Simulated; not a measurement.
# TbMg, PBE: a self-consistent calculation at fixed positions

Program: an electronic-structure code (development build), plane waves with its own PAW datasets. The cell is a slab in vacuum. It was generated, and needn't be a real material.

## Input

Lengths are in Å, energies in eV and positions fractional. Keys for the starting density, mixing and convergence are left out.

```yaml
crystal:
  lattice:
    - [3.737823, 0.0, 0.0]
    - [-0.037525, -3.662147, 0.0]
    - [0.0, 0.0, 13.44346]
  atoms:
    - { symbol: Tb, position: [0.439198, 0.518171, 0.198825] }
    - { symbol: Mg, position: [0.961073, 0.001959, 0.070866] }
kpoints:
  mp_grid: { grid: [5, 5, 1], shift: [0.5, 0.5, 0.0] }
magnetization:
  spin_polarized: false
scf:
  occupations: { method: fermi_dirac }
  lower_state_search: "off"
hamiltonian:
  pseudopotentials: { kind: paw }
  xc: pbe
basis:
  ecutwfc: 420
```

## Result

- Free energy: -11861.2545 eV per cell, -5930.6272 eV per atom (its zero depends on the PAW datasets)
- Energy extrapolated to zero smearing: -11860.8104 eV per cell
- Valence electrons: 29
- k-points at the start of the run: 13
- Spin: not polarised

Electrons near each atom are the smooth valence density's integral over a sphere (radii in Å: Tb 1.40, Mg 1.40). The spheres may overlap, only waves up to 11 Å⁻¹ are summed, and the values aren't ionic charges.

| Atom | Electrons |
|---|---|
| Tb 1 | 16.87 |
| Mg 2 | 8.89 |

Long-wave Fourier components of the smooth valence density, as its integral over the cell times exp(-iG·r), in electrons:

| h k l | d, Å | Re | Im |
|---|---|---|---|
| 0 0 1 | 13.444 | 14.7 | -21.7 |
| 0 0 2 | 6.722 | -7.72 | -17.3 |
| 0 0 3 | 4.481 | -10.4 | 0.28 |
| 1 0 0 | 3.738 | -4.90 | -3.11 |
| 0 1 0 | 3.662 | -5.44 | 1.41 |
| 1 0 1 | 3.601 | -1.08 | 8.35 |
| 1 0 -1 | 3.601 | 6.55 | -8.17 |
| 0 1 1 | 3.533 | 4.02 | 9.24 |
| 0 1 -1 | 3.533 | 1.31 | -8.46 |
| 0 0 4 | 3.361 | 1.90 | 4.96 |
| 1 0 2 | 3.267 | 12.1 | 6.12 |
| 1 0 -2 | 3.267 | 14.9 | 3.41 |
| 0 1 2 | 3.216 | 15.0 | 0.47 |
| 0 1 -2 | 3.216 | 13.4 | -2.80 |

This state isn't known to be the ground state.
